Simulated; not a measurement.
# Lu2NaS4, PBE: a self-consistent calculation at fixed positions

Program: an electronic-structure code (development build), plane waves with its own PAW datasets. The cell is a crystal's, with a point defect. It was generated, and needn't be a real material.

## Input

Lengths are in Å, energies in eV and positions fractional. Keys for the starting density, mixing and convergence are left out.

```yaml
crystal:
  lattice:
    - [5.770363, 3.369028, 0.084901]
    - [-1.97478, 3.457928, -0.012316]
    - [0.108324, -2.266924, 6.842542]
  atoms:
    - { symbol: Lu, position: [0.266839, 0.799543, 0.499036] }
    - { symbol: Lu, position: [0.753928, 0.295324, 0.475787] }
    - { symbol: Na, position: [0.481229, 0.532125, 0.007183] }
    - { symbol: S, position: [0.114426, 0.41265, 0.739401] }
    - { symbol: S, position: [0.609645, 0.87322, 0.719039] }
    - { symbol: S, position: [0.375192, 0.161908, 0.264527] }
    - { symbol: S, position: [0.906682, 0.617861, 0.276264] }
kpoints:
  mp_grid: { grid: [3, 5, 3], shift: [0.5, 0.5, 0.0] }
magnetization:
  spin_polarized: true
scf:
  occupations: { method: cold, width: 0.0117 }
hamiltonian:
  pseudopotentials: { kind: paw }
  xc: pbe
total_charge: -1
basis:
  ecutwfc: 420
```

## Result

- Free energy: -34564.7110 eV per cell, -4937.8159 eV per atom (its zero depends on the PAW datasets)
- Energy extrapolated to zero smearing: -34564.7110 eV per cell
- Valence electrons: 84
- k-points at the start of the run: 23
- Spin: collinear, with every site's spin moment under 0.01 μB

Electrons near each atom are the smooth valence density's integral over a sphere (radii in Å: Lu 1.40, Na 1.40, S 1.32). The spheres may overlap, only waves up to 11 Å⁻¹ are summed, and the values aren't ionic charges.

| Atom | Electrons |
|---|---|
| Lu 1 | 22.88 |
| Lu 2 | 22.87 |
| Na 3 | 8.26 |
| S 4 | 5.32 |
| S 5 | 5.41 |
| S 6 | 5.43 |
| S 7 | 5.44 |

Long-wave Fourier components of the smooth valence density, as its integral over the cell times exp(-iG·r), in electrons:

| h k l | d, Å | Re | Im |
|---|---|---|---|
| 0 0 1 | 6.849 | -39.7 | -3.88 |
| 1 0 0 | 6.620 | -9.32 | -1.79 |
| 1 0 -1 | 5.122 | -8.36 | -1.01 |
| 1 0 1 | 4.465 | -3.18 | -1.46 |
| 0 1 -1 | 3.830 | -3.59 | -0.41 |
| 0 1 0 | 3.817 | -7.97 | 1.38 |
| 0 0 2 | 3.424 | 30.3 | 5.10 |
| 1 1 -1 | 3.384 | -25.4 | 15.3 |
| 1 -1 0 | 3.350 | -30.0 | -6.22 |
| 2 0 0 | 3.310 | -26.7 | 6.21 |
| 1 1 0 | 3.265 | 28.2 | -12.0 |
| 1 -1 1 | 3.250 | 28.9 | 11.7 |
| 1 0 -2 | 3.226 | -3.57 | -2.58 |
| 2 0 -1 | 3.153 | 29.4 | -5.23 |

This state isn't known to be the ground state.
